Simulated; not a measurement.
# F6MoCa, PBE with spin-orbit coupling: a self-consistent calculation at fixed positions

Program: an electronic-structure code (development build), plane waves with its own PAW datasets. The cell is a known structure type with other elements put in, then strained and with its atoms displaced. It was generated, and needn't be a real material.

## Input

Lengths are in Å, energies in eV and positions fractional. Keys for the starting density, mixing and convergence are left out.

```yaml
crystal:
  lattice:
    - [0.133369, 4.042432, 4.114183]
    - [4.23905, -0.134863, 4.382415]
    - [4.204761, 4.276375, -0.100574]
  atoms:
    - { symbol: F, position: [0.790609, 0.213521, 0.205452] }
    - { symbol: F, position: [0.213813, 0.789158, 0.212702] }
    - { symbol: F, position: [0.216466, 0.785451, 0.781147] }
    - { symbol: F, position: [0.792091, 0.219367, 0.780238] }
    - { symbol: F, position: [0.210354, 0.208885, 0.792983] }
    - { symbol: F, position: [0.795694, 0.791332, 0.204239] }
    - { symbol: Mo, position: [0.998877, 0.005423, 0.004549] }
    - { symbol: Ca, position: [0.489432, 0.506055, 0.511782] }
kpoints:
  mp_grid: { grid: [4, 4, 4], shift: [0.5, 0.5, 0.0] }
magnetization:
  noncollinear: true
  spin_orbit: true
scf:
  occupations: { method: fermi_dirac, width: 0.1182 }
hamiltonian:
  pseudopotentials: { kind: paw_fr }
  xc: pbe
basis:
  ecutwfc: 420
```

## Result

- Free energy: -11628.0191 eV per cell, -1453.5024 eV per atom (its zero depends on the PAW datasets)
- Energy extrapolated to zero smearing: -11627.8346 eV per cell
- Valence electrons: 66
- k-points at the start of the run: 32
- Spin: spinor wavefunctions, with every site's spin moment under 0.01 μB

Electrons near each atom are the smooth valence density's integral over a sphere (radii in Å: F 0.96, Mo 1.40, Ca 1.40). The spheres may overlap, only waves up to 11 Å⁻¹ are summed, and the values aren't ionic charges.

| Atom | Electrons |
|---|---|
| F 1 | 6.91 |
| F 2 | 6.83 |
| F 3 | 6.81 |
| F 4 | 6.81 |
| F 5 | 6.83 |
| F 6 | 6.82 |
| Mo 7 | 15.38 |
| Ca 8 | 8.32 |

Long-wave Fourier components of the smooth valence density, as its integral over the cell times exp(-iG·r), in electrons:

| h k l | d, Å | Re | Im |
|---|---|---|---|
| 0 1 0 | 5.039 | 12.3 | -0.10 |
| 0 0 1 | 4.987 | 12.5 | 0.53 |
| 1 1 1 | 4.839 | 12.3 | -0.21 |
| 1 0 0 | 4.636 | 12.5 | -0.63 |
| 1 1 0 | 4.284 | 31.1 | -0.66 |
| 1 0 1 | 4.214 | 30.5 | -0.18 |
| 0 1 1 | 4.152 | 30.4 | -1.83 |
| 0 1 -1 | 3.144 | 5.07 | 0.33 |
| 1 2 1 | 3.045 | 4.77 | -1.87 |
| 1 1 2 | 2.997 | 4.42 | -1.97 |
| 1 0 -1 | 2.922 | 4.76 | 1.49 |
| 1 -1 0 | 2.920 | 4.27 | 0.85 |
| 2 1 1 | 2.881 | 4.59 | 0.45 |
| 1 2 0 | 2.661 | -1.44 | -0.38 |

A later search on this cell and these settings reached a state 49 meV per atom lower, so the state above isn't the ground state.
